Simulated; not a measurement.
# Cu6Se4, HSE06: a self-consistent calculation at fixed positions

Program: an electronic-structure code (development build), plane waves with its own PAW datasets. The cell matches entry 9009856 of the Crystallography Open Database, at 1.002 times its volume per atom.

## Input

Lengths are in Å, energies in eV and positions fractional. Keys for the starting density, mixing and convergence are left out.

```yaml
crystal:
  lattice:
    - [6.407398, 0.0, 0.0]
    - [0.0, 6.407398, 0.0]
    - [0.0, 0.0, 4.28194]
  atoms:
    - { symbol: Cu, position: [0.0, 0.0, 0.0] }
    - { symbol: Cu, position: [0.5, 0.5, 0.0] }
    - { symbol: Cu, position: [0.647, 0.853, 0.219] }
    - { symbol: Cu, position: [0.853, 0.353, 0.781] }
    - { symbol: Cu, position: [0.353, 0.147, 0.219] }
    - { symbol: Cu, position: [0.147, 0.647, 0.781] }
    - { symbol: Se, position: [0.272, 0.772, 0.264] }
    - { symbol: Se, position: [0.772, 0.728, 0.736] }
    - { symbol: Se, position: [0.728, 0.228, 0.264] }
    - { symbol: Se, position: [0.228, 0.272, 0.736] }
kpoints:
  mp_grid: { grid: [2, 2, 3], shift: [0, 0, 0] }
magnetization:
  spin_polarized: false
scf:
  occupations: { method: gaussian, width: 0.0221 }
hamiltonian:
  pseudopotentials: { kind: paw }
  xc: hse06
basis:
  ecutwfc: 420
```

## Result

The hybrid ran on the mesh above. Its free energy and density were then corrected to a 3×3×4 mesh, by adding the change that a PBE run showed between the two meshes.

- Free energy: -61629.1695 eV per cell, -6162.9169 eV per atom (its zero depends on the PAW datasets)
- Valence electrons: 178
- k-points at the start of the run: 6
- Spin: not polarised

Electrons near each atom are the smooth valence density's integral over a sphere (radii in Å: Cu 1.40, Se 1.40). The spheres may overlap, only waves up to 11 Å⁻¹ are summed, and the values aren't ionic charges.

| Atom | Electrons |
|---|---|
| Cu 1 | 18.61 |
| Cu 2 | 18.61 |
| Cu 3 | 18.75 |
| Cu 4 | 18.75 |
| Cu 5 | 18.75 |
| Cu 6 | 18.75 |
| Se 7 | 15.20 |
| Se 8 | 15.20 |
| Se 9 | 15.20 |
| Se 10 | 15.20 |

Long-wave Fourier components of the smooth valence density, as its integral over the cell times exp(-iG·r), in electrons:

| h k l | d, Å | Re | Im |
|---|---|---|---|
| 1 1 0 | 4.531 | 8.08 | 0.00 |
| 1 -1 0 | 4.531 | 8.08 | 0.00 |
| 0 0 1 | 4.282 | 41.1 | 0.00 |
| 0 1 1 | 3.560 | 0.00 | -43.5 |
| 0 1 -1 | 3.560 | 0.00 | 43.5 |
| 1 0 1 | 3.560 | 0.00 | 43.5 |
| 1 0 -1 | 3.560 | 0.00 | -43.5 |
| 0 2 0 | 3.204 | -29.9 | 0.00 |
| 2 0 0 | 3.204 | -29.9 | 0.00 |
| 1 1 1 | 3.112 | 25.5 | -6.37 |
| 1 1 -1 | 3.112 | 25.5 | 6.37 |
| 1 -1 1 | 3.112 | 25.5 | 6.37 |
| 1 -1 -1 | 3.112 | 25.5 | -6.37 |
| 1 2 0 | 2.865 | -32.5 | 0.00 |

This state isn't known to be the ground state.
